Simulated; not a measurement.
# Au4Cl16Bi4, r2SCAN: a self-consistent calculation at fixed positions

Program: an electronic-structure code (development build), plane waves with its own PAW datasets. The cell is a crystal's, with a point defect. It was generated, and needn't be a real material.

## Input

Lengths are in Å, energies in eV and positions fractional. Keys for the starting density, mixing and convergence are left out.

```yaml
crystal:
  lattice:
    - [6.235104, 8.842324, -0.122809]
    - [6.400956, -3.064159, 0.016177]
    - [-4.192361, -2.805015, -9.75936]
  atoms:
    - { symbol: Au, position: [0.733331, 0.278526, 0.506745] }
    - { symbol: Au, position: [0.256537, 0.75584, 0.517259] }
    - { symbol: Au, position: [0.257341, 0.203877, 0.005344] }
    - { symbol: Au, position: [0.734412, 0.77166, 0.988978] }
    - { symbol: Cl, position: [0.994216, 0.780403, 0.737703] }
    - { symbol: Bi, position: [0.500235, 0.255058, 0.728615] }
    - { symbol: Bi, position: [0.459599, 0.759025, 0.242475] }
    - { symbol: Bi, position: [0.042448, 0.208795, 0.256853] }
    - { symbol: Cl, position: [0.67933, 0.989371, 0.549347] }
    - { symbol: Cl, position: [0.197164, 0.539573, 0.596294] }
    - { symbol: Cl, position: [0.287393, 0.50911, 0.940258] }
    - { symbol: Cl, position: [0.781338, 0.000416, 0.91654] }
    - { symbol: Cl, position: [0.804577, 0.489653, 0.402034] }
    - { symbol: Cl, position: [0.327064, 0.964825, 0.428969] }
    - { symbol: Cl, position: [0.190924, 0.976611, 0.098381] }
    - { symbol: Cl, position: [0.687528, 0.49134, 0.039218] }
    - { symbol: Cl, position: [0.684327, 0.502653, 0.650092] }
    - { symbol: Cl, position: [0.161985, 0.021415, 0.634304] }
    - { symbol: Cl, position: [0.990918, 0.32519, 0.832626] }
    - { symbol: Cl, position: [0.539633, 0.797511, 0.873293] }
    - { symbol: Bi, position: [0.808852, 0.979701, 0.355615] }
    - { symbol: Cl, position: [0.334272, 0.465358, 0.370461] }
    - { symbol: Cl, position: [0.460987, 0.205822, 0.143446] }
    - { symbol: Cl, position: [0.974897, 0.726389, 0.151575] }
kpoints:
  mp_grid: { grid: [2, 3, 2], shift: [0.0, 0.0, 0.0] }
magnetization:
  spin_polarized: false
scf:
  occupations: { method: fermi_dirac }
  lower_state_search: "off"
hamiltonian:
  pseudopotentials: { kind: paw }
  xc: r2scan
basis:
  ecutwfc: 500
```

## Result

- Free energy: -119635.9466 eV per cell, -4984.8311 eV per atom (its zero depends on the PAW datasets)
- Energy extrapolated to zero smearing: -119635.6116 eV per cell
- Valence electrons: 248
- k-points at the start of the run: 8
- Spin: not polarised

Electrons near each atom are the smooth valence density's integral over a sphere (radii in Å: Au 1.40, Cl 1.28, Bi 1.40). The spheres may overlap, only waves up to 11 Å⁻¹ are summed, and the values aren't ionic charges.

| Atom | Electrons |
|---|---|
| Au 1 | 18.06 |
| Au 2 | 17.93 |
| Au 3 | 17.90 |
| Au 4 | 18.39 |
| Cl 5 | 6.01 |
| Bi 6 | 12.37 |
| Bi 7 | 12.40 |
| Bi 8 | 12.43 |
| Cl 9 | 6.14 |
| Cl 10 | 6.22 |
| Cl 11 | 6.07 |
| Cl 12 | 6.27 |
| Cl 13 | 6.12 |
| Cl 14 | 6.22 |
| Cl 15 | 6.15 |
| Cl 16 | 6.17 |
| Cl 17 | 6.37 |
| Cl 18 | 6.14 |
| Cl 19 | 6.05 |
| Cl 20 | 6.68 |
| Bi 21 | 12.64 |
| Cl 22 | 6.11 |
| Cl 23 | 6.42 |
| Cl 24 | 6.15 |

Long-wave Fourier components of the smooth valence density, as its integral over the cell times exp(-iG·r), in electrons:

| h k l | d, Å | Re | Im |
|---|---|---|---|
| 0 0 1 | 9.804 | -7.14 | -9.85 |
| 1 0 0 | 9.798 | -11.2 | 2.18 |
| 1 0 -1 | 8.915 | 2.98 | 4.37 |
| 0 1 0 | 6.876 | 15.7 | -1.58 |
| 1 1 -1 | 6.209 | -41.6 | -5.97 |
| 0 1 -1 | 6.196 | -2.19 | 14.9 |
| 1 0 1 | 5.866 | -5.59 | -8.95 |
| 1 1 0 | 5.844 | 5.09 | -4.10 |
| 1 -1 0 | 5.434 | 9.50 | 2.97 |
| 1 0 -2 | 5.303 | 12.7 | 1.69 |
| 2 0 -1 | 5.300 | -4.73 | -0.72 |
| 0 1 1 | 5.194 | 7.51 | -9.30 |
| 1 -1 -1 | 4.907 | 41.8 | 7.96 |
| 0 0 2 | 4.902 | 36.2 | -0.01 |

This state isn't known to be the ground state.
